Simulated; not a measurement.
# Pb2Ni3B2, a composed functional: a self-consistent calculation at fixed positions

Program: an electronic-structure code (development build), plane waves with its own PAW datasets. The cell is a known structure type with other elements put in, then strained and with its atoms displaced. It was generated, and needn't be a real material.

## Input

Lengths are in Å, energies in eV and positions fractional. Keys for the starting density, mixing and convergence are left out.

```yaml
crystal:
  lattice:
    - [2.614106, -1.498216, -4.229919]
    - [0.000432, 2.973896, -4.221684]
    - [2.623368, 1.504063, 4.233524]
  atoms:
    - { symbol: Pb, position: [0.00534, 0.999226, 0.000426] }
    - { symbol: Pb, position: [0.493346, 0.502399, 0.498587] }
    - { symbol: Ni, position: [0.504515, 0.997333, 0.501571] }
    - { symbol: Ni, position: [0.008355, 0.504157, 0.503717] }
    - { symbol: Ni, position: [0.999623, 0.003417, 0.500958] }
    - { symbol: B, position: [0.286026, 0.286619, 0.862261] }
    - { symbol: B, position: [0.715219, 0.722265, 0.149538] }
kpoints:
  mp_grid: { grid: [4, 4, 4], shift: [0.0, 0.0, 0.5] }
magnetization:
  spin_polarized: false
scf:
  occupations: { method: fermi_dirac }
  lower_state_search: "off"
hamiltonian:
  pseudopotentials: { kind: paw }
  xc:
    exchange: { pbe: { weight: 1.0, kappa: 1.236, mu: 0.1986 } }
    correlation: pbesol
basis:
  ecutwfc: 420
```

## Result

- Free energy: -41618.7103 eV per cell, -5945.5300 eV per atom (its zero depends on the PAW datasets)
- Energy extrapolated to zero smearing: -41618.6413 eV per cell
- Valence electrons: 88
- k-points at the start of the run: 32
- Spin: not polarised

Electrons near each atom are the smooth valence density's integral over a sphere (radii in Å: Pb 1.40, Ni 1.38, B 1.15). The spheres may overlap, only waves up to 11 Å⁻¹ are summed, and the values aren't ionic charges.

| Atom | Electrons |
|---|---|
| Pb 1 | 12.23 |
| Pb 2 | 12.28 |
| Ni 3 | 18.09 |
| Ni 4 | 18.08 |
| Ni 5 | 18.10 |
| B 6 | 2.46 |
| B 7 | 2.48 |

Long-wave Fourier components of the smooth valence density, as its integral over the cell times exp(-iG·r), in electrons:

| h k l | d, Å | Re | Im |
|---|---|---|---|
| 0 0 1 | 4.266 | -44.1 | 0.40 |
| 1 0 0 | 4.256 | 14.6 | -1.08 |
| 1 1 -1 | 4.228 | 14.5 | -1.12 |
| 0 1 0 | 4.214 | 14.6 | 0.56 |
| 1 1 0 | 3.678 | 0.00 | 1.14 |
| 0 1 -1 | 3.677 | 0.03 | -0.39 |
| 1 0 -1 | 3.664 | -0.03 | -0.06 |
| 1 0 1 | 2.619 | 1.36 | 0.58 |
| 1 1 -2 | 2.601 | 1.24 | 0.19 |
| 2 1 -1 | 2.597 | 1.89 | -0.84 |
| 0 1 1 | 2.595 | 1.26 | -0.48 |
| 1 -1 0 | 2.590 | 1.96 | 1.37 |
| 1 2 -1 | 2.582 | 1.96 | 1.49 |
| 0 1 -2 | 2.228 | 10.3 | 0.23 |

This state isn't known to be the ground state.
